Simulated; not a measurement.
# Os2V6, PBE +U: a self-consistent calculation at fixed positions

Program: an electronic-structure code (development build), plane waves with its own PAW datasets. The cell is a known structure type with other elements put in, at an estimated volume. It was generated, and needn't be a real material.

## Input

Lengths are in Å, energies in eV and positions fractional. Keys for the starting density, mixing and convergence are left out.

```yaml
crystal:
  lattice:
    - [4.81977, 0.0, 0.0]
    - [0.0, 4.81977, 0.0]
    - [0.0, 0.0, 4.81977]
  atoms:
    - { symbol: Os, position: [0.0, 0.0, 0.0] }
    - { symbol: Os, position: [0.5, 0.5, 0.5] }
    - { symbol: V, position: [0.25, 0.0, 0.5] }
    - { symbol: V, position: [0.5, 0.75, 0.0] }
    - { symbol: V, position: [0.75, 0.0, 0.5] }
    - { symbol: V, position: [0.5, 0.25, 0.0] }
    - { symbol: V, position: [0.0, 0.5, 0.75] }
    - { symbol: V, position: [0.0, 0.5, 0.25] }
kpoints:
  mp_grid: { grid: [4, 4, 4], shift: [0.5, 0.5, 0.5] }
magnetization:
  spin_polarized: false
scf:
  occupations: { method: fermi_dirac }
  lower_state_search: "off"
hamiltonian:
  pseudopotentials: { kind: paw }
  xc: pbe
  hubbard:
    projectors: all-electron-ortho-atomic
    sites:
      - { species: Os, l: d, u_eff: 3.34 }
      - { species: V, l: d, u_eff: 3.92 }
basis:
  ecutwfc: 420
```

## Result

- Free energy: -40212.0812 eV per cell, -5026.5102 eV per atom (its zero depends on the PAW datasets)
- Energy extrapolated to zero smearing: -40211.9506 eV per cell
- Valence electrons: 110
- k-points at the start of the run: 4
- Spin: not polarised

Electrons near each atom are the smooth valence density's integral over a sphere (radii in Å: Os 1.40, V 1.40). The spheres may overlap, only waves up to 11 Å⁻¹ are summed, and the values aren't ionic charges.

| Atom | Electrons |
|---|---|
| Os 1 | 15.15 |
| Os 2 | 15.15 |
| V 3 | 12.48 |
| V 4 | 12.48 |
| V 5 | 12.48 |
| V 6 | 12.48 |
| V 7 | 12.48 |
| V 8 | 12.48 |

Eigenvalues of the Hubbard occupation matrices (for one spin):

- Os 1 5d: 0.71 0.71 0.71 0.74 0.74
- Os 2 5d: 0.71 0.71 0.71 0.74 0.74
- V 3 3d: 0.19 0.36 0.36 0.49 0.55
- V 4 3d: 0.19 0.36 0.36 0.49 0.55
- V 5 3d: 0.19 0.36 0.36 0.49 0.55
- V 6 3d: 0.19 0.36 0.36 0.49 0.55
- V 7 3d: 0.19 0.36 0.36 0.49 0.55
- V 8 3d: 0.19 0.36 0.36 0.49 0.55

Long-wave Fourier components of the smooth valence density, as its integral over the cell times exp(-iG·r), in electrons:

| h k l | d, Å | Re | Im |
|---|---|---|---|
| 0 1 1 | 3.408 | 2.40 | 0.00 |
| 0 1 -1 | 3.408 | 2.40 | 0.00 |
| 1 0 1 | 3.408 | 2.40 | 0.00 |
| 1 0 -1 | 3.408 | 2.40 | 0.00 |
| 1 1 0 | 3.408 | 2.40 | 0.00 |
| 1 -1 0 | 3.408 | 2.40 | 0.00 |
| 0 0 2 | 2.410 | 28.0 | 0.00 |
| 0 2 0 | 2.410 | 28.0 | 0.00 |
| 2 0 0 | 2.410 | 28.0 | 0.00 |
| 0 1 2 | 2.155 | 24.6 | 0.00 |
| 0 1 -2 | 2.155 | 24.6 | 0.00 |
| 0 2 1 | 2.155 | -24.6 | 0.00 |
| 0 2 -1 | 2.155 | -24.6 | 0.00 |
| 1 0 2 | 2.155 | -24.6 | 0.00 |

This state isn't known to be the ground state.
